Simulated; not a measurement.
# Pb2, PBE: a self-consistent calculation at fixed positions

Program: an electronic-structure code (development build), plane waves with its own PAW datasets. The cell is a known structure type with other elements put in, at an estimated volume. It was generated, and needn't be a real material.

## Input

Lengths are in Å, energies in eV and positions fractional. Keys for the starting density, mixing and convergence are left out.

```yaml
crystal:
  lattice:
    - [3.358525, 0.0, 0.0]
    - [-1.679262, 2.908571, 0.0]
    - [0.0, 0.0, 5.370233]
  atoms:
    - { symbol: Pb, position: [0.33333, 0.66667, 0.25] }
    - { symbol: Pb, position: [0.66666, 0.33333, 0.75] }
kpoints:
  mp_grid: { grid: [6, 6, 4], shift: [0.0, 0.0, 0.0] }
magnetization:
  spin_polarized: false
scf:
  occupations: { method: fermi_dirac }
  lower_state_search: "off"
hamiltonian:
  pseudopotentials: { kind: paw }
  xc: pbe
basis:
  ecutwfc: 420
```

## Result

- Free energy: -23812.3803 eV per cell, -11906.1901 eV per atom (its zero depends on the PAW datasets)
- Energy extrapolated to zero smearing: -23812.3557 eV per cell
- Valence electrons: 28
- k-points at the start of the run: 21
- Spin: not polarised

Electrons near each atom are the smooth valence density's integral over a sphere (radii in Å: Pb 1.40). The spheres may overlap, only waves up to 11 Å⁻¹ are summed, and the values aren't ionic charges.

| Atom | Electrons |
|---|---|
| Pb 1 | 12.07 |
| Pb 2 | 12.07 |

Long-wave Fourier components of the smooth valence density, as its integral over the cell times exp(-iG·r), in electrons:

| h k l | d, Å | Re | Im |
|---|---|---|---|
| 0 1 0 | 2.909 | -7.23 | 0.00 |
| 1 0 0 | 2.909 | -7.23 | 0.00 |
| 1 -1 0 | 2.909 | -7.23 | 0.00 |
| 0 0 2 | 2.685 | -13.1 | 0.00 |
| 0 1 1 | 2.558 | 10.7 | 0.00 |
| 0 1 -1 | 2.558 | -10.7 | 0.00 |
| 1 0 1 | 2.558 | -10.7 | 0.00 |
| 1 0 -1 | 2.558 | 10.7 | 0.00 |
| 1 -1 1 | 2.558 | 10.7 | 0.00 |
| 1 -1 -1 | 2.558 | -10.7 | 0.00 |
| 0 1 2 | 1.973 | 4.14 | 0.00 |
| 0 1 -2 | 1.973 | 4.14 | 0.00 |
| 1 0 2 | 1.973 | 4.14 | 0.00 |
| 1 0 -2 | 1.973 | 4.14 | 0.00 |

This state isn't known to be the ground state.
